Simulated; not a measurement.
# FeNi, PBEsol with spin-orbit coupling: a self-consistent calculation at fixed positions

Program: an electronic-structure code (development build), plane waves with its own PAW datasets. The cell is a known structure type with other elements put in, at an estimated volume, with no exact symmetry. It was generated, and needn't be a real material.

## Input

Lengths are in Å, energies in eV and positions fractional. Keys for the starting density, mixing and convergence are left out.

```yaml
crystal:
  lattice:
    - [2.44681571, -0.03792322, -0.0609197]
    - [0.04450268, 2.59005642, 0.02001151]
    - [0.0087201, 0.13468506, 3.60018324]
  atoms:
    - { symbol: Fe, position: [0.963324269, 0.040636919, 0.977076151], spin: 3.16, spin_axis: [0.0, 0.0, 1.0] }
    - { symbol: Ni, position: [0.507475622, 0.50791693, 0.519586598], spin: 1.58, spin_axis: [0.83353, 0.0, -0.55247] }
kpoints:
  mp_grid: { grid: [7, 7, 5], shift: [0.0, 0.0, 0.5] }
magnetization:
  noncollinear: true
  spin_orbit: true
scf:
  occupations: { method: gaussian, width: 0.0632 }
hamiltonian:
  pseudopotentials: { kind: paw_fr }
  xc: pbesol
basis:
  ecutwfc: 420
```

## Result

The moments were held by a constraint that the input above leaves out: spin_locking {"lock_directions": true}.

- Free energy: -10253.9900 eV per cell, -5126.9950 eV per atom (its zero depends on the PAW datasets)
- Energy extrapolated to zero smearing: -10253.9872 eV per cell
- Valence electrons: 34
- k-points at the start of the run: 245
- Spin: spinor wavefunctions
- Total spin moment of the cell: about (0.0, 0.0, 2.6) μB

Electrons near each atom are the smooth valence density's integral over a sphere (radii in Å: Fe 1.40, Ni 1.38). The spheres may overlap, only waves up to 11 Å⁻¹ are summed, and the values aren't ionic charges. The spin moments are the program's own, under a smooth weight round each atom that overlaps its neighbours', so an atom can show some of a neighbour's spin and they needn't add up to the total.

| Atom | Electrons | Spin moment (x, y, z), μB |
|---|---|---|
| Fe 1 | 15.94 | 0.00, 0.00, 2.49 |
| Ni 2 | 18.01 | 0.00, 0.00, 0.05 |

Long-wave Fourier components of the smooth valence density, as its integral over the cell times exp(-iG·r), in electrons:

| h k l | d, Å | Re | Im |
|---|---|---|---|
| 0 0 1 | 3.598 | -2.19 | 3.62 |
| 0 1 0 | 2.588 | -2.52 | -2.00 |
| 1 0 0 | 2.447 | -2.44 | 2.85 |
| 0 1 1 | 2.147 | 19.7 | -2.89 |
| 0 1 -1 | 2.057 | 18.5 | -2.55 |
| 1 0 -1 | 2.046 | 19.1 | 1.54 |
| 1 0 1 | 2.002 | 18.0 | 1.29 |
| 0 0 2 | 1.799 | 16.4 | -0.17 |
| 1 1 0 | 1.780 | 16.7 | -1.09 |
| 1 -1 0 | 1.776 | 15.9 | 3.45 |
| 1 -1 -1 | 1.623 | -2.26 | 1.15 |
| 1 1 1 | 1.605 | -1.78 | 2.61 |
| 1 1 -1 | 1.587 | -2.02 | -1.29 |
| 1 -1 1 | 1.563 | -3.06 | 4.67 |
